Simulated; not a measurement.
# Rh2ScGa2, PBEsol with spin-orbit coupling: a self-consistent calculation at fixed positions

Program: an electronic-structure code (development build), plane waves with its own PAW datasets. The cell is a known structure type with other elements put in, then strained and with its atoms displaced. It was generated, and needn't be a real material.

## Input

Lengths are in Å, energies in eV and positions fractional. Keys for the starting density, mixing and convergence are left out.

```yaml
crystal:
  lattice:
    - [-0.061927, 4.079024, -0.008659]
    - [4.00824, -0.061927, 0.05268]
    - [1.907355, 2.019364, -4.938028]
  atoms:
    - { symbol: Rh, position: [0.763264, 0.256367, 0.519193], spin: 1, spin_axis: [0.33665, 0.35642, -0.87157] }
    - { symbol: Rh, position: [0.232056, 0.770236, 0.503499], spin: 1, spin_axis: [0.33665, 0.35642, -0.87157] }
    - { symbol: Sc, position: [0.994223, 0.029291, 0.98939] }
    - { symbol: Ga, position: [0.352796, 0.367547, 0.299735] }
    - { symbol: Ga, position: [0.683097, 0.624765, 0.731637] }
kpoints:
  mp_grid: { grid: [5, 5, 4], shift: [0.0, 0.0, 0.5] }
magnetization:
  noncollinear: true
  spin_orbit: true
scf:
  occupations: { method: fermi_dirac, width: 0.0125 }
hamiltonian:
  pseudopotentials: { kind: paw_fr }
  xc: pbesol
basis:
  ecutwfc: 420
```

## Result

- Free energy: -22280.3441 eV per cell, -4456.0688 eV per atom (its zero depends on the PAW datasets)
- Energy extrapolated to zero smearing: -22280.3434 eV per cell
- Valence electrons: 71
- k-points at the start of the run: 100
- Spin: spinor wavefunctions, with every site's spin moment under 0.01 μB

Electrons near each atom are the smooth valence density's integral over a sphere (radii in Å: Rh 1.40, Sc 1.40, Ga 1.40). The spheres may overlap, only waves up to 11 Å⁻¹ are summed, and the values aren't ionic charges.

| Atom | Electrons |
|---|---|
| Rh 1 | 16.79 |
| Rh 2 | 16.86 |
| Sc 3 | 9.32 |
| Ga 4 | 12.99 |
| Ga 5 | 13.18 |

Long-wave Fourier components of the smooth valence density, as its integral over the cell times exp(-iG·r), in electrons:

| h k l | d, Å | Re | Im |
|---|---|---|---|
| 0 0 1 | 4.959 | -24.5 | 3.08 |
| 1 0 1 | 3.776 | -10.9 | 4.12 |
| 1 0 0 | 3.766 | -0.35 | 1.48 |
| 0 1 0 | 3.749 | -5.64 | -1.79 |
| 0 1 1 | 3.681 | -3.81 | -0.05 |
| 1 -1 0 | 2.902 | 2.56 | -3.10 |
| 1 1 1 | 2.815 | 3.10 | -0.91 |
| 0 1 -1 | 2.583 | 17.7 | 0.40 |
| 1 0 2 | 2.573 | 21.9 | -3.70 |
| 1 0 -1 | 2.563 | 20.2 | -0.47 |
| 1 -1 1 | 2.529 | 23.1 | 1.94 |
| 0 1 2 | 2.517 | 19.3 | -2.64 |
| 1 -1 -1 | 2.481 | 15.6 | 4.08 |
| 0 0 2 | 2.479 | 8.02 | 1.09 |

This state isn't known to be the ground state.
